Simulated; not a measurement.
# Ba2H2Si2Ga2Ge2Co2Cr2, a composed functional: a self-consistent calculation at fixed positions

Program: an electronic-structure code (development build), plane waves with its own PAW datasets. The cell is a stack of two films. It was generated, and needn't be a real material.

## Input

Lengths are in Å, energies in eV and positions fractional. Keys for the starting density, mixing and convergence are left out.

```yaml
crystal:
  lattice:
    - [5.12051, -0.090027, -0.223603]
    - [0.072551, -4.124702, 0.116202]
    - [-0.513801, -0.331327, 12.121187]
  atoms:
    - { symbol: Ba, position: [0.052572, 0.515215, 0.157108] }
    - { symbol: Ba, position: [0.041352, 0.004642, 0.486339] }
    - { symbol: H, position: [0.916498, 0.996903, 0.056236] }
    - { symbol: H, position: [0.925864, 0.506272, 0.383692] }
    - { symbol: Si, position: [0.490414, 0.02317, 0.26476] }
    - { symbol: Si, position: [0.496781, 0.502823, 0.588009] }
    - { symbol: Ga, position: [0.588943, 0.020971, 0.055258] }
    - { symbol: Ga, position: [0.59183, 0.512423, 0.371915] }
    - { symbol: Ge, position: [0.315315, 0.045026, 0.830926] }
    - { symbol: Ge, position: [0.822, 0.514056, 0.929122] }
    - { symbol: Co, position: [0.801463, 0.036183, 0.823789] }
    - { symbol: Co, position: [0.316681, 0.540127, 0.916993] }
    - { symbol: Cr, position: [0.569274, 0.507059, 0.733047] }
    - { symbol: Cr, position: [0.076065, 0.507519, 0.734472] }
kpoints:
  mp_grid: { grid: [4, 5, 2], shift: [0.5, 0.5, 0.5] }
magnetization:
  spin_polarized: false
scf:
  occupations: { method: fermi_dirac }
  lower_state_search: "off"
hamiltonian:
  pseudopotentials: { kind: paw }
  xc: { exchange: { rpw86: 0.31, pbe: 0.69 }, correlation: lda }
basis:
  ecutwfc: 420
```

## Result

- Free energy: -46879.6768 eV per cell, -3348.5483 eV per atom (its zero depends on the PAW datasets)
- Energy extrapolated to zero smearing: -46879.4919 eV per cell
- Valence electrons: 146
- k-points at the start of the run: 20
- Spin: not polarised

Electrons near each atom are the smooth valence density's integral over a sphere (radii in Å: Ba 1.40, H 0.66, Si 1.40, Ga 1.40, Ge 1.40, Co 1.39, Cr 1.40). The spheres may overlap, only waves up to 11 Å⁻¹ are summed, and the values aren't ionic charges.

| Atom | Electrons |
|---|---|
| Ba 1 | 7.49 |
| Ba 2 | 7.42 |
| H 3 | 0.72 |
| H 4 | 0.73 |
| Si 5 | 3.37 |
| Si 6 | 4.56 |
| Ga 7 | 12.03 |
| Ga 8 | 12.23 |
| Ge 9 | 13.28 |
| Ge 10 | 13.16 |
| Co 11 | 16.78 |
| Co 12 | 16.85 |
| Cr 13 | 14.12 |
| Cr 14 | 13.33 |

Long-wave Fourier components of the smooth valence density, as its integral over the cell times exp(-iG·r), in electrons:

| h k l | d, Å | Re | Im |
|---|---|---|---|
| 0 0 1 | 12.072 | 33.7 | 43.4 |
| 0 0 2 | 6.036 | -12.8 | 38.3 |
| 1 0 0 | 5.104 | -11.3 | 8.77 |
| 1 0 -1 | 4.856 | -7.38 | -3.07 |
| 1 0 1 | 4.560 | 1.01 | 4.53 |
| 0 1 0 | 4.118 | -22.8 | -1.24 |
| 1 0 -2 | 4.077 | 0.68 | 7.44 |
| 0 0 3 | 4.024 | -11.1 | -14.6 |
| 0 1 1 | 3.968 | 6.12 | -7.36 |
| 0 1 -1 | 3.830 | 0.97 | 6.18 |
| 1 0 2 | 3.739 | -3.90 | -4.67 |
| 0 1 2 | 3.497 | 6.17 | -3.23 |
| 0 1 -2 | 3.314 | 5.07 | 11.0 |
| 1 0 -3 | 3.303 | -29.8 | 3.22 |

This state isn't known to be the ground state.
